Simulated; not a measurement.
# F4P2N2, PBE: a self-consistent calculation at fixed positions

Program: an electronic-structure code (development build), plane waves with its own PAW datasets. The cell is strained, with displaced atoms. It was generated, and needn't be a real material.

## Input

Lengths are in Å, energies in eV and positions fractional. Keys for the starting density, mixing and convergence are left out.

```yaml
crystal:
  lattice:
    - [4.421339, 2.696751, -0.025804]
    - [4.515861, -2.849426, 0.032347]
    - [-0.003659, 0.05253, -5.07463]
  atoms:
    - { symbol: F, position: [0.443711, 0.84318, 0.932819] }
    - { symbol: F, position: [0.56335, 0.187514, 0.466536] }
    - { symbol: F, position: [0.143703, 0.608939, 0.944156] }
    - { symbol: F, position: [0.847958, 0.434802, 0.436378] }
    - { symbol: P, position: [0.135522, 0.864364, 0.021075] }
    - { symbol: P, position: [0.877483, 0.136011, 0.503019] }
    - { symbol: "N", position: [0.917101, 0.091338, 0.784182] }
    - { symbol: "N", position: [0.111271, 0.917677, 0.282939] }
kpoints:
  mp_grid: { grid: [4, 4, 4], shift: [0.5, 0.0, 0.5] }
magnetization:
  spin_polarized: false
scf:
  occupations: { method: fermi_dirac }
  lower_state_search: "off"
hamiltonian:
  pseudopotentials: { kind: paw }
  xc: pbe
basis:
  ecutwfc: 420
```

## Result

- Free energy: -5512.6199 eV per cell, -689.0775 eV per atom (its zero depends on the PAW datasets)
- Energy extrapolated to zero smearing: -5512.6199 eV per cell
- Valence electrons: 48
- k-points at the start of the run: 32
- Spin: not polarised

Electrons near each atom are the smooth valence density's integral over a sphere (radii in Å: F 0.96, P 1.39, N 1.02). The spheres may overlap, only waves up to 11 Å⁻¹ are summed, and the values aren't ionic charges.

| Atom | Electrons |
|---|---|
| F 1 | 6.79 |
| F 2 | 6.84 |
| F 3 | 6.97 |
| F 4 | 6.81 |
| P 5 | 10.47 |
| P 6 | 9.33 |
| N 7 | 5.43 |
| N 8 | 5.65 |

Long-wave Fourier components of the smooth valence density, as its integral over the cell times exp(-iG·r), in electrons:

| h k l | d, Å | Re | Im |
|---|---|---|---|
| 0 0 1 | 5.074 | -0.29 | 0.72 |
| 0 1 0 | 4.784 | 6.77 | 0.67 |
| 1 0 0 | 4.640 | 6.94 | -0.32 |
| 1 1 0 | 4.467 | 11.6 | -1.06 |
| 0 1 -1 | 3.513 | 2.42 | 16.2 |
| 1 0 1 | 3.453 | 0.49 | -15.4 |
| 0 1 1 | 3.449 | 0.51 | 18.3 |
| 1 0 -1 | 3.395 | 0.51 | -13.3 |
| 1 1 -1 | 3.354 | 1.10 | 0.27 |
| 1 1 1 | 3.351 | -1.16 | -0.14 |
| 1 -1 0 | 2.771 | -14.9 | -2.39 |
| 1 2 0 | 2.661 | 11.0 | -1.51 |
| 2 1 0 | 2.587 | 11.2 | -1.40 |
| 0 0 2 | 2.537 | 11.0 | 14.3 |

This state isn't known to be the ground state.
